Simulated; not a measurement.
# S4K2Pd3, a composed functional: a self-consistent calculation at fixed positions

Program: an electronic-structure code (development build), plane waves with its own PAW datasets. The cell is a known structure type with other elements put in, then strained and with its atoms displaced. It was generated, and needn't be a real material.

## Input

Lengths are in Å, energies in eV and positions fractional. Keys for the starting density, mixing and convergence are left out.

```yaml
crystal:
  lattice:
    - [2.975261, 0.015399, 5.038693]
    - [2.965246, -6.641404, -0.01372]
    - [2.987255, -0.001066, -5.04438]
  atoms:
    - { symbol: S, position: [0.546975, 0.210598, 0.225462] }
    - { symbol: S, position: [0.218574, 0.216367, 0.562553] }
    - { symbol: S, position: [0.446421, 0.786112, 0.777971] }
    - { symbol: S, position: [0.772911, 0.780031, 0.438043] }
    - { symbol: K, position: [0.17828, 0.671811, 0.156143] }
    - { symbol: K, position: [0.834232, 0.330912, 0.833359] }
    - { symbol: Pd, position: [0.500395, 0.003001, 0.497406] }
    - { symbol: Pd, position: [0.994736, 0.997202, 0.490421] }
    - { symbol: Pd, position: [0.493491, 0.005872, 0.008314] }
kpoints:
  mp_grid: { grid: [4, 3, 4], shift: [0.5, 0.0, 0.5] }
magnetization:
  spin_polarized: false
scf:
  occupations: { method: cold, width: 0.2654 }
  lower_state_search: "off"
hamiltonian:
  pseudopotentials: { kind: paw }
  xc: { exchange: r2scan, correlation: pbesol }
basis:
  ecutwfc: 500
```

## Result

- Free energy: -27713.8538 eV per cell, -3079.3171 eV per atom (its zero depends on the PAW datasets)
- Energy extrapolated to zero smearing: -27713.8538 eV per cell
- Valence electrons: 96
- k-points at the start of the run: 24
- Spin: not polarised

Electrons near each atom are the smooth valence density's integral over a sphere (radii in Å: S 1.32, K 1.40, Pd 1.40). The spheres may overlap, only waves up to 11 Å⁻¹ are summed, and the values aren't ionic charges.

| Atom | Electrons |
|---|---|
| S 1 | 5.96 |
| S 2 | 5.72 |
| S 3 | 5.72 |
| S 4 | 5.78 |
| K 5 | 7.81 |
| K 6 | 7.81 |
| Pd 7 | 18.06 |
| Pd 8 | 17.88 |
| Pd 9 | 18.01 |

Long-wave Fourier components of the smooth valence density, as the integral over the cell of the density times exp(-iG·r), in electrons:

| h k l | d, Å | Re | Im |
|---|---|---|---|
| 0 1 0 | 6.649 | 46.0 | -0.50 |
| 1 0 -1 | 5.042 | -10.5 | -2.56 |
| 0 0 1 | 4.796 | -14.5 | -1.69 |
| 1 0 0 | 4.793 | -15.4 | -0.47 |
| 0 1 1 | 4.788 | -14.7 | -2.27 |
| 1 1 0 | 4.775 | -15.0 | 0.35 |
| 1 -1 -1 | 4.024 | -21.7 | -0.77 |
| 1 1 -1 | 4.011 | -20.8 | -0.85 |
| 1 -1 0 | 3.363 | -20.5 | -0.58 |
| 0 1 -1 | 3.360 | -20.7 | 1.73 |
| 0 2 1 | 3.352 | -21.0 | -2.62 |
| 1 2 0 | 3.344 | -20.6 | 2.51 |
| 0 2 0 | 3.324 | 20.4 | -1.12 |
| 1 1 1 | 2.981 | 8.88 | -0.64 |

This state isn't known to be the ground state.
